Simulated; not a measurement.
# CrInSr2O6, PBE: a self-consistent calculation at fixed positions

Program: an electronic-structure code (development build), plane waves with its own PAW datasets. The cell is a known structure type with other elements put in, at an estimated volume. It was generated, and needn't be a real material.

## Input

Lengths are in Å, energies in eV and positions fractional. Keys for the starting density, mixing and convergence are left out.

```yaml
crystal:
  lattice:
    - [0.0, 4.03498566, 4.03498566]
    - [4.03498566, 0.0, 4.03498566]
    - [4.03498566, 4.03498566, 0.0]
  atoms:
    - { symbol: Cr, position: [0.0, 0.0, 0.0], spin: 1.0 }
    - { symbol: In, position: [0.5, 0.5, 0.5] }
    - { symbol: Sr, position: [0.25, 0.25, 0.25] }
    - { symbol: Sr, position: [0.75, 0.75, 0.75] }
    - { symbol: O, position: [0.767658944, 0.232341056, 0.232341056] }
    - { symbol: O, position: [0.232341056, 0.767658944, 0.767658944] }
    - { symbol: O, position: [0.232341056, 0.767658944, 0.232341056] }
    - { symbol: O, position: [0.767658944, 0.232341056, 0.767658944] }
    - { symbol: O, position: [0.232341056, 0.232341056, 0.767658944] }
    - { symbol: O, position: [0.767658944, 0.767658944, 0.232341056] }
kpoints:
  mp_grid: { grid: [4, 4, 4], shift: [0.0, 0.0, 0.0] }
magnetization:
  spin_polarized: true
scf:
  occupations: { method: fermi_dirac, width: 0.0481 }
hamiltonian:
  pseudopotentials: { kind: paw }
  xc: pbe
basis:
  ecutwfc: 420
```

## Result

- Free energy: -19475.2332 eV per cell, -1947.5233 eV per atom (its zero depends on the PAW datasets)
- Energy extrapolated to zero smearing: -19475.2143 eV per cell
- Valence electrons: 83
- k-points at the start of the run: 8
- Spin: collinear
- Total spin moment of the cell: about 1.0 μB

Electrons near each atom are the smooth valence density's integral over a sphere (radii in Å: Cr 1.40, In 1.40, Sr 1.40, O 0.95). The spheres may overlap, only waves up to 11 Å⁻¹ are summed, and the values aren't ionic charges. The spin moments are the program's own, from other spheres that don't overlap.

| Atom | Electrons | Spin moment, μB |
|---|---|---|
| Cr 1 | 14.98 | 0.91 |
| In 2 | 11.68 | 0.00 |
| Sr 3 | 7.99 | 0.00 |
| Sr 4 | 7.99 | 0.00 |
| O 5 | 5.67 | -0.02 |
| O 6 | 5.67 | -0.02 |
| O 7 | 5.67 | -0.02 |
| O 8 | 5.67 | -0.02 |
| O 9 | 5.67 | -0.02 |
| O 10 | 5.67 | -0.02 |

Long-wave Fourier components of the smooth valence density, as its integral over the cell times exp(-iG·r), in electrons:

| h k l | d, Å | Re | Im |
|---|---|---|---|
| 0 0 1 | 4.659 | 5.05 | 0.00 |
| 0 1 0 | 4.659 | 5.05 | 0.00 |
| 1 0 0 | 4.659 | 5.05 | 0.00 |
| 1 1 1 | 4.659 | 5.05 | 0.00 |
| 0 1 1 | 4.035 | 18.2 | 0.00 |
| 1 0 1 | 4.035 | 18.2 | 0.00 |
| 1 1 0 | 4.035 | 18.2 | 0.00 |
| 0 1 -1 | 2.853 | 16.4 | 0.00 |
| 1 0 -1 | 2.853 | 16.4 | 0.00 |
| 1 1 2 | 2.853 | 16.4 | 0.00 |
| 1 2 1 | 2.853 | 16.4 | 0.00 |
| 1 -1 0 | 2.853 | 16.4 | 0.00 |
| 2 1 1 | 2.853 | 16.4 | 0.00 |
| 0 1 2 | 2.433 | 0.84 | 0.00 |

This state isn't known to be the ground state.
